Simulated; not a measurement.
# V2Rb2Br6, a composed functional: a self-consistent calculation at fixed positions

Program: an electronic-structure code (development build), plane waves with its own PAW datasets. The cell matches entry 1530069 of the Crystallography Open Database, at 1.024 times its volume per atom.

## Input

Lengths are in Å, energies in eV and positions fractional. Keys for the starting density, mixing and convergence are left out.

```yaml
crystal:
  lattice:
    - [7.466963, 0.0, 0.0]
    - [-3.733482, 6.466584, 0.0]
    - [0.0, 0.0, 6.329985]
  atoms:
    - { symbol: V, position: [0.0, 0.0, 0.0] }
    - { symbol: V, position: [0.0, 0.0, 0.5] }
    - { symbol: Rb, position: [0.3333, 0.6667, 0.75] }
    - { symbol: Rb, position: [0.6666, 0.3333, 0.25] }
    - { symbol: Br, position: [0.1666, 0.3332, 0.25] }
    - { symbol: Br, position: [0.8334, 0.1666, 0.75] }
    - { symbol: Br, position: [0.6668, 0.8334, 0.25] }
    - { symbol: Br, position: [0.8334, 0.6668, 0.75] }
    - { symbol: Br, position: [0.1666, 0.8334, 0.25] }
    - { symbol: Br, position: [0.3332, 0.1666, 0.75] }
kpoints:
  mp_grid: { grid: [3, 3, 3], shift: [0.0, 0.0, 0.5] }
magnetization:
  spin_polarized: false
scf:
  occupations: { method: fermi_dirac }
  lower_state_search: "off"
hamiltonian:
  pseudopotentials: { kind: paw }
  xc:
    exchange: { pbe: { weight: 1.0, kappa: 1.173, mu: 0.2128 } }
    correlation: pbe
basis:
  ecutwfc: 420
```

## Result

- Free energy: -29070.9300 eV per cell, -2907.0930 eV per atom (its zero depends on the PAW datasets)
- Energy extrapolated to zero smearing: -29070.6276 eV per cell
- Valence electrons: 86
- k-points at the start of the run: 8
- Spin: not polarised

Electrons near each atom are the smooth valence density's integral over a sphere (radii in Å: V 1.40, Rb 1.40, Br 1.40). The spheres may overlap, only waves up to 11 Å⁻¹ are summed, and the values aren't ionic charges.

| Atom | Electrons |
|---|---|
| V 1 | 11.86 |
| V 2 | 11.86 |
| Rb 3 | 7.44 |
| Rb 4 | 7.44 |
| Br 5 | 6.12 |
| Br 6 | 6.12 |
| Br 7 | 6.12 |
| Br 8 | 6.12 |
| Br 9 | 6.12 |
| Br 10 | 6.12 |

Long-wave Fourier components of the smooth valence density, as its integral over the cell times exp(-iG·r), in electrons:

| h k l | d, Å | Re | Im |
|---|---|---|---|
| 0 1 0 | 6.467 | 21.7 | 0.00 |
| 1 0 0 | 6.467 | 21.7 | 0.00 |
| 1 -1 0 | 6.467 | 21.7 | 0.00 |
| 0 1 1 | 4.524 | -2.23 | 0.00 |
| 0 1 -1 | 4.524 | 2.23 | 0.00 |
| 1 0 1 | 4.524 | 2.22 | 0.00 |
| 1 0 -1 | 4.524 | -2.22 | 0.00 |
| 1 -1 1 | 4.524 | -2.22 | 0.00 |
| 1 -1 -1 | 4.524 | 2.22 | 0.00 |
| 1 1 0 | 3.733 | 21.4 | 0.00 |
| 1 -2 0 | 3.733 | 21.4 | 0.00 |
| 2 -1 0 | 3.733 | 21.4 | 0.01 |
| 0 2 0 | 3.233 | 3.19 | 0.00 |
| 2 0 0 | 3.233 | 3.19 | 0.00 |

This state isn't known to be the ground state.
